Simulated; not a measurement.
# Ba2Sr4S4, r2SCAN: a self-consistent calculation at fixed positions

Program: an electronic-structure code (development build), plane waves with its own PAW datasets. The cell is a known structure type with other elements put in, then strained and with its atoms displaced. It was generated, and needn't be a real material.

## Input

Lengths are in Å, energies in eV and positions fractional. Keys for the starting density, mixing and convergence are left out.

```yaml
crystal:
  lattice:
    - [0.053643, 6.951564, -0.119965]
    - [6.965008, 0.053643, -0.029416]
    - [3.538759, 3.622642, -6.983935]
  atoms:
    - { symbol: Ba, position: [0.373801, 0.616156, 0.748668] }
    - { symbol: Ba, position: [0.619116, 0.369174, 0.262176] }
    - { symbol: Sr, position: [0.001457, 0.507355, 0.492092] }
    - { symbol: Sr, position: [0.490796, 0.996538, 0.002308] }
    - { symbol: Sr, position: [0.001453, 0.995622, 0.502762] }
    - { symbol: Sr, position: [0.992953, 0.006371, 0.993236] }
    - { symbol: S, position: [0.128118, 0.371692, 0.243369] }
    - { symbol: S, position: [0.380349, 0.124309, 0.741094] }
    - { symbol: S, position: [0.871067, 0.629814, 0.752566] }
    - { symbol: S, position: [0.62514, 0.879411, 0.253109] }
kpoints:
  mp_grid: { grid: [3, 3, 3], shift: [0.0, 0.0, 0.5] }
magnetization:
  spin_polarized: false
scf:
  occupations: { method: fermi_dirac, width: 0.0487 }
  lower_state_search: "off"
hamiltonian:
  pseudopotentials: { kind: paw }
  xc: r2scan
basis:
  ecutwfc: 500
```

## Result

- Free energy: -29782.5798 eV per cell, -2978.2580 eV per atom (its zero depends on the PAW datasets)
- Energy extrapolated to zero smearing: -29782.5455 eV per cell
- Valence electrons: 84
- k-points at the start of the run: 14
- Spin: not polarised

Electrons near each atom are the smooth valence density's integral over a sphere (radii in Å: Ba 1.40, Sr 1.40, S 1.32). The spheres may overlap, only waves up to 11 Å⁻¹ are summed, and the values aren't ionic charges.

| Atom | Electrons |
|---|---|
| Ba 1 | 7.32 |
| Ba 2 | 7.32 |
| Sr 3 | 8.25 |
| Sr 4 | 8.24 |
| Sr 5 | 8.34 |
| Sr 6 | 8.33 |
| S 7 | 5.48 |
| S 8 | 5.49 |
| S 9 | 5.50 |
| S 10 | 5.50 |

Long-wave Fourier components of the smooth valence density, as its integral over the cell times exp(-iG·r), in electrons:

| h k l | d, Å | Re | Im |
|---|---|---|---|
| 0 0 1 | 6.906 | -0.77 | -0.02 |
| 1 0 1 | 6.295 | -5.20 | 0.00 |
| 0 1 1 | 6.239 | 5.46 | -0.11 |
| 0 1 0 | 6.198 | 5.92 | -0.10 |
| 1 0 0 | 6.122 | 5.31 | -0.34 |
| 1 1 1 | 4.957 | -0.38 | -0.20 |
| 1 -1 0 | 4.882 | 0.46 | -0.18 |
| 1 1 2 | 4.086 | 5.60 | 0.10 |
| 1 -1 1 | 4.022 | 5.53 | 2.37 |
| 1 1 0 | 3.970 | -5.47 | 0.95 |
| 1 -1 -1 | 3.952 | -5.52 | 0.32 |
| 1 0 2 | 3.900 | 17.9 | 0.49 |
| 0 1 2 | 3.855 | 18.5 | -0.35 |
| 0 1 -1 | 3.826 | 18.7 | -0.46 |

This state isn't known to be the ground state.
